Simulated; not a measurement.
# Ag2La2Sb4, PBE: a self-consistent calculation at fixed positions

Program: an electronic-structure code (development build), plane waves with its own PAW datasets. The cell matches entry 1509437 of the Crystallography Open Database, at 0.996 times its volume per atom.

## Input

Lengths are in Å, energies in eV and positions fractional. Keys for the starting density, mixing and convergence are left out.

```yaml
crystal:
  lattice:
    - [4.353373, 0.0, 0.0]
    - [0.0, 4.353373, 0.0]
    - [0.0, 0.0, 10.773074]
  atoms:
    - { symbol: Ag, position: [0.75, 0.25, 0.0] }
    - { symbol: Ag, position: [0.25, 0.75, 0.0] }
    - { symbol: La, position: [0.25, 0.25, 0.7651] }
    - { symbol: La, position: [0.75, 0.75, 0.2349] }
    - { symbol: Sb, position: [0.25, 0.25, 0.322] }
    - { symbol: Sb, position: [0.75, 0.75, 0.678] }
    - { symbol: Sb, position: [0.75, 0.25, 0.5] }
    - { symbol: Sb, position: [0.25, 0.75, 0.5] }
kpoints:
  mp_grid: { grid: [4, 4, 2], shift: [0.5, 0.5, 0.0] }
magnetization:
  spin_polarized: false
scf:
  occupations: { method: fermi_dirac }
  lower_state_search: "off"
hamiltonian:
  pseudopotentials: { kind: paw }
  xc: pbe
basis:
  ecutwfc: 420
```

## Result

- Free energy: -53618.8246 eV per cell, -6702.3531 eV per atom (its zero depends on the PAW datasets)
- Energy extrapolated to zero smearing: -53618.7126 eV per cell
- Valence electrons: 120
- k-points at the start of the run: 6
- Spin: not polarised

Electrons near each atom are the smooth valence density's integral over a sphere (radii in Å: Ag 1.40, La 1.40, Sb 1.40). The spheres may overlap, only waves up to 11 Å⁻¹ are summed, and the values aren't ionic charges.

| Atom | Electrons |
|---|---|
| Ag 1 | 17.96 |
| Ag 2 | 17.96 |
| La 3 | 8.25 |
| La 4 | 8.25 |
| Sb 5 | 13.32 |
| Sb 6 | 13.32 |
| Sb 7 | 13.26 |
| Sb 8 | 13.26 |

Long-wave Fourier components of the smooth valence density, as its integral over the cell times exp(-iG·r), in electrons:

| h k l | d, Å | Re | Im |
|---|---|---|---|
| 0 0 1 | 10.773 | -2.37 | 0.00 |
| 0 0 2 | 5.386 | 27.3 | 0.00 |
| 0 1 1 | 4.036 | -7.78 | 0.00 |
| 0 1 -1 | 4.036 | 7.78 | 0.00 |
| 1 0 1 | 4.036 | -7.78 | 0.00 |
| 1 0 -1 | 4.036 | 7.78 | 0.00 |
| 0 0 3 | 3.591 | 25.2 | 0.00 |
| 0 1 2 | 3.386 | 17.0 | 0.00 |
| 0 1 -2 | 3.386 | -17.0 | 0.00 |
| 1 0 2 | 3.386 | 17.0 | 0.00 |
| 1 0 -2 | 3.386 | -17.0 | 0.00 |
| 1 1 0 | 3.078 | 17.4 | 0.00 |
| 1 -1 0 | 3.078 | -17.4 | 0.00 |
| 1 1 1 | 2.960 | 14.4 | 0.00 |

This state isn't known to be the ground state.
